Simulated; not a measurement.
# VF3Na, PBEsol +U: a self-consistent calculation at fixed positions

Program: an electronic-structure code (development build), plane waves with its own PAW datasets. The cell is a known structure type with other elements put in, at an estimated volume. It was generated, and needn't be a real material.

## Input

Lengths are in Å, energies in eV and positions fractional. Keys for the starting density, mixing and convergence are left out.

```yaml
crystal:
  lattice:
    - [4.22568614, 0.0, 0.0]
    - [0.0, 4.22568614, 0.0]
    - [0.0, 0.0, 4.22568614]
  atoms:
    - { symbol: V, position: [0.0, 0.0, 0.0], spin: 3.0 }
    - { symbol: F, position: [0.5, 0.0, 0.0] }
    - { symbol: F, position: [0.0, 0.5, 0.0] }
    - { symbol: F, position: [0.0, 0.0, 0.5] }
    - { symbol: Na, position: [0.5, 0.5, 0.5] }
kpoints:
  mp_grid: { grid: [4, 4, 4], shift: [0.0, 0.0, 0.0] }
magnetization:
  spin_polarized: true
scf:
  occupations: { method: fermi_dirac }
hamiltonian:
  pseudopotentials: { kind: paw }
  xc: pbesol
  hubbard:
    projectors: all-electron-ortho-atomic
    sites: [{ species: V, l: d, u_eff: 4.18 }]
basis:
  ecutwfc: 420
```

## Result

- Free energy: -6765.0790 eV per cell, -1353.0158 eV per atom (its zero depends on the PAW datasets)
- Energy extrapolated to zero smearing: -6765.0790 eV per cell
- Valence electrons: 43
- k-points at the start of the run: 10
- Spin: collinear
- Total spin moment of the cell: about 3.0 μB

Electrons near each atom are the smooth valence density's integral over a sphere (radii in Å: V 1.40, F 0.96, Na 1.40). The spheres may overlap, only waves up to 11 Å⁻¹ are summed, and the values aren't ionic charges. The spin moments are the program's own, from other spheres that don't overlap.

| Atom | Electrons | Spin moment, μB |
|---|---|---|
| V 1 | 12.09 | 2.28 |
| F 2 | 6.71 | 0.01 |
| F 3 | 6.71 | 0.01 |
| F 4 | 6.71 | 0.01 |
| Na 5 | 8.05 | 0.00 |

Eigenvalues of the Hubbard occupation matrices (spin up; spin down):

- V 1 3d: 0.10 0.10 1.00 1.00 1.00; 0.03 0.03 0.03 0.09 0.09

Long-wave Fourier components of the smooth valence density, as its integral over the cell times exp(-iG·r), in electrons:

| h k l | d, Å | Re | Im |
|---|---|---|---|
| 0 0 1 | 4.226 | 8.92 | 0.00 |
| 0 1 0 | 4.226 | 8.92 | 0.00 |
| 1 0 0 | 4.226 | 8.92 | 0.00 |
| 0 1 1 | 2.988 | 9.42 | 0.00 |
| 0 1 -1 | 2.988 | 9.42 | 0.00 |
| 1 0 1 | 2.988 | 9.42 | 0.00 |
| 1 0 -1 | 2.988 | 9.42 | 0.00 |
| 1 1 0 | 2.988 | 9.42 | 0.00 |
| 1 -1 0 | 2.988 | 9.42 | 0.00 |
| 1 1 1 | 2.440 | -13.3 | 0.00 |
| 1 1 -1 | 2.440 | -13.3 | 0.00 |
| 1 -1 1 | 2.440 | -13.3 | 0.00 |
| 1 -1 -1 | 2.440 | -13.3 | 0.00 |
| 0 0 2 | 2.113 | 24.4 | 0.00 |

This state isn't known to be the ground state.
